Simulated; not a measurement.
# HgS4Cd, PBE: a self-consistent calculation at fixed positions

Program: an electronic-structure code (development build), plane waves with its own PAW datasets. The cell is disordered. It was generated, and needn't be a real material.

## Input

Lengths are in Å, energies in eV and positions fractional. Keys for the starting density, mixing and convergence are left out.

```yaml
crystal:
  lattice:
    - [6.399549, 0.106554, -1.09803]
    - [0.389137, 7.902603, -0.465428]
    - [-0.573152, -0.022895, 6.283513]
  atoms:
    - { symbol: Hg, position: [0.047466, 0.573291, 0.625017] }
    - { symbol: S, position: [0.468284, 0.376315, 0.088099] }
    - { symbol: S, position: [0.653788, 0.952238, 0.514459] }
    - { symbol: S, position: [0.768456, 0.723069, 0.056165] }
    - { symbol: S, position: [0.298357, 0.978704, 0.82659] }
    - { symbol: Cd, position: [0.030508, 0.14899, 0.251404] }
kpoints:
  mp_grid: { grid: [3, 3, 3], shift: [0.0, 0.5, 0.5] }
magnetization:
  spin_polarized: false
scf:
  occupations: { method: fermi_dirac }
  lower_state_search: "off"
hamiltonian:
  pseudopotentials: { kind: paw }
  xc: pbe
basis:
  ecutwfc: 420
```

## Result

- Free energy: -25665.7086 eV per cell, -4277.6181 eV per atom (its zero depends on the PAW datasets)
- Energy extrapolated to zero smearing: -25665.4800 eV per cell
- Valence electrons: 64
- k-points at the start of the run: 14
- Spin: not polarised

Electrons near each atom are the smooth valence density's integral over a sphere (radii in Å: Hg 1.40, S 1.32, Cd 1.40). The spheres may overlap, only waves up to 11 Å⁻¹ are summed, and the values aren't ionic charges.

| Atom | Electrons |
|---|---|
| Hg 1 | 18.36 |
| S 2 | 4.73 |
| S 3 | 4.71 |
| S 4 | 4.71 |
| S 5 | 4.71 |
| Cd 6 | 18.35 |

Long-wave Fourier components of the smooth valence density, as its integral over the cell times exp(-iG·r), in electrons:

| h k l | d, Å | Re | Im |
|---|---|---|---|
| 0 1 0 | 7.894 | 0.08 | -2.90 |
| 1 0 0 | 6.263 | 25.7 | -5.30 |
| 0 0 1 | 6.089 | -6.45 | -4.75 |
| 1 1 0 | 5.055 | -11.0 | -1.94 |
| 1 0 -1 | 5.055 | -17.4 | 5.84 |
| 0 1 -1 | 4.940 | 24.3 | 9.64 |
| 1 -1 0 | 4.770 | 0.70 | 5.28 |
| 0 1 1 | 4.711 | -14.2 | -18.8 |
| 1 1 -1 | 4.440 | 26.4 | 6.51 |
| 1 -1 -1 | 4.095 | 3.31 | 20.3 |
| 0 2 0 | 3.947 | 7.56 | -21.3 |
| 1 0 1 | 3.898 | -7.52 | -3.16 |
| 1 1 1 | 3.503 | -8.30 | -22.0 |
| 1 -1 1 | 3.487 | 27.5 | -29.1 |

This state isn't known to be the ground state.
